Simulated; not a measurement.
# Bi2INi4Lu, RPBE with spin-orbit coupling: a self-consistent calculation at fixed positions

Program: an electronic-structure code (development build), plane waves with its own PAW datasets. The cell is a known structure type with other elements put in, at an estimated volume. It was generated, and needn't be a real material.

## Input

Lengths are in Å, energies in eV and positions fractional. Keys for the starting density, mixing and convergence are left out.

```yaml
crystal:
  lattice:
    - [3.957896, 0.0, 0.0]
    - [0.0, 3.957896, 0.0]
    - [0.0, 0.0, 9.757515]
  atoms:
    - { symbol: Bi, position: [0.5, 0.5, 0.7428] }
    - { symbol: Bi, position: [0.5, 0.5, 0.2572] }
    - { symbol: I, position: [0.0, 0.0, 0.5] }
    - { symbol: Ni, position: [0.5, 0.0, 0.86] }
    - { symbol: Ni, position: [0.0, 0.5, 0.86] }
    - { symbol: Ni, position: [0.5, 0.0, 0.14] }
    - { symbol: Ni, position: [0.0, 0.5, 0.14] }
    - { symbol: Lu, position: [0.0, 0.0, 0.0] }
kpoints:
  mp_grid: { grid: [5, 5, 2], shift: [0.5, 0.5, 0.5] }
magnetization:
  noncollinear: true
  spin_orbit: true
scf:
  occupations: { method: gaussian, width: 0.1574 }
hamiltonian:
  pseudopotentials: { kind: paw_fr }
  xc: rpbe
basis:
  ecutwfc: 420
```

## Result

- Free energy: -70567.5604 eV per cell, -8820.9451 eV per atom (its zero depends on the PAW datasets)
- Energy extrapolated to zero smearing: -70567.5233 eV per cell
- Valence electrons: 144
- k-points at the start of the run: 6
- Spin: spinor wavefunctions, with every site's spin moment under 0.01 μB

Electrons near each atom are the smooth valence density's integral over a sphere (radii in Å: Bi 1.40, I 1.40, Ni 1.38, Lu 1.40). The spheres may overlap, only waves up to 11 Å⁻¹ are summed, and the values aren't ionic charges.

| Atom | Electrons |
|---|---|
| Bi 1 | 13.38 |
| Bi 2 | 13.38 |
| I 3 | 15.05 |
| Ni 4 | 18.27 |
| Ni 5 | 18.27 |
| Ni 6 | 18.27 |
| Ni 7 | 18.27 |
| Lu 8 | 23.74 |

Long-wave Fourier components of the smooth valence density, as its integral over the cell times exp(-iG·r), in electrons:

| h k l | d, Å | Re | Im |
|---|---|---|---|
| 0 0 1 | 9.758 | 51.1 | 0.00 |
| 0 0 2 | 4.879 | 0.21 | 0.00 |
| 0 1 0 | 3.958 | 12.0 | 0.00 |
| 1 0 0 | 3.958 | 12.0 | 0.00 |
| 0 1 1 | 3.668 | 8.16 | 0.00 |
| 0 1 -1 | 3.668 | 8.16 | 0.00 |
| 1 0 1 | 3.668 | 8.16 | 0.00 |
| 1 0 -1 | 3.668 | 8.16 | 0.00 |
| 0 0 3 | 3.252 | -40.1 | 0.00 |
| 0 1 2 | 3.074 | 43.9 | 0.00 |
| 0 1 -2 | 3.074 | 43.9 | 0.00 |
| 1 0 2 | 3.074 | 43.9 | 0.00 |
| 1 0 -2 | 3.074 | 43.9 | 0.00 |
| 1 1 0 | 2.799 | -12.0 | 0.00 |

This state isn't known to be the ground state.
